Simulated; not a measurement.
# ZrP4Ag2Cs2, a composed functional: a self-consistent calculation at fixed positions

Program: an electronic-structure code (development build), plane waves with its own PAW datasets. The cell is a known structure type with other elements put in, at an estimated volume. It was generated, and needn't be a real material.

## Input

Lengths are in Å, energies in eV and positions fractional. Keys for the starting density, mixing and convergence are left out.

```yaml
crystal:
  lattice:
    - [5.949742, 0.0, 0.0]
    - [2.974871, -6.931614, 0.0]
    - [0.0, 0.0, -5.958885]
  atoms:
    - { symbol: Zr, position: [0.0, 0.0, 0.0] }
    - { symbol: P, position: [0.13618, 0.21242, 0.24098] }
    - { symbol: P, position: [0.86382, 0.78758, 0.24098] }
    - { symbol: P, position: [0.3486, 0.78758, 0.75902] }
    - { symbol: P, position: [0.6514, 0.21242, 0.75902] }
    - { symbol: Ag, position: [0.0, 0.0, 0.5] }
    - { symbol: Ag, position: [0.5, 0.0, 0.0] }
    - { symbol: Cs, position: [0.5, 0.5, 0.2603] }
    - { symbol: Cs, position: [0.0, 0.5, 0.7397] }
kpoints:
  mp_grid: { grid: [4, 3, 3], shift: [0.0, 0.0, 0.5] }
magnetization:
  spin_polarized: false
scf:
  occupations: { method: fermi_dirac }
  lower_state_search: "off"
hamiltonian:
  pseudopotentials: { kind: paw }
  xc: { exchange: { rpw86: 0.31, slater: 0.69 }, correlation: lyp }
basis:
  ecutwfc: 420
```

## Result

- Free energy: -33007.2683 eV per cell, -3667.4743 eV per atom (its zero depends on the PAW datasets)
- Energy extrapolated to zero smearing: -33007.1475 eV per cell
- Valence electrons: 88
- k-points at the start of the run: 14
- Spin: not polarised

Electrons near each atom are the smooth valence density's integral over a sphere (radii in Å: Zr 1.40, P 1.39, Ag 1.40, Cs 1.40). The spheres may overlap, only waves up to 11 Å⁻¹ are summed, and the values aren't ionic charges.

| Atom | Electrons |
|---|---|
| Zr 1 | 10.31 |
| P 2 | 4.37 |
| P 3 | 4.37 |
| P 4 | 4.37 |
| P 5 | 4.37 |
| Ag 6 | 18.15 |
| Ag 7 | 18.16 |
| Cs 8 | 6.68 |
| Cs 9 | 6.68 |

Long-wave Fourier components of the smooth valence density, as its integral over the cell times exp(-iG·r), in electrons:

| h k l | d, Å | Re | Im |
|---|---|---|---|
| 0 1 0 | 6.932 | 34.9 | 0.00 |
| 0 0 1 | 5.959 | 9.73 | 0.00 |
| 1 0 0 | 5.468 | 9.94 | 0.00 |
| 1 1 0 | 5.468 | 9.94 | 0.00 |
| 0 1 1 | 4.519 | 9.36 | 0.00 |
| 0 1 -1 | 4.519 | 9.36 | 0.00 |
| 1 0 1 | 4.029 | -21.8 | 2.29 |
| 1 0 -1 | 4.029 | -21.8 | -2.29 |
| 1 1 1 | 4.029 | -21.8 | -2.29 |
| 1 1 -1 | 4.029 | -21.8 | 2.29 |
| 1 2 0 | 3.650 | 7.08 | 0.00 |
| 1 -1 0 | 3.650 | 7.08 | 0.00 |
| 0 2 0 | 3.466 | 33.8 | 0.00 |
| 1 2 1 | 3.112 | -19.7 | 13.3 |

This state isn't known to be the ground state.
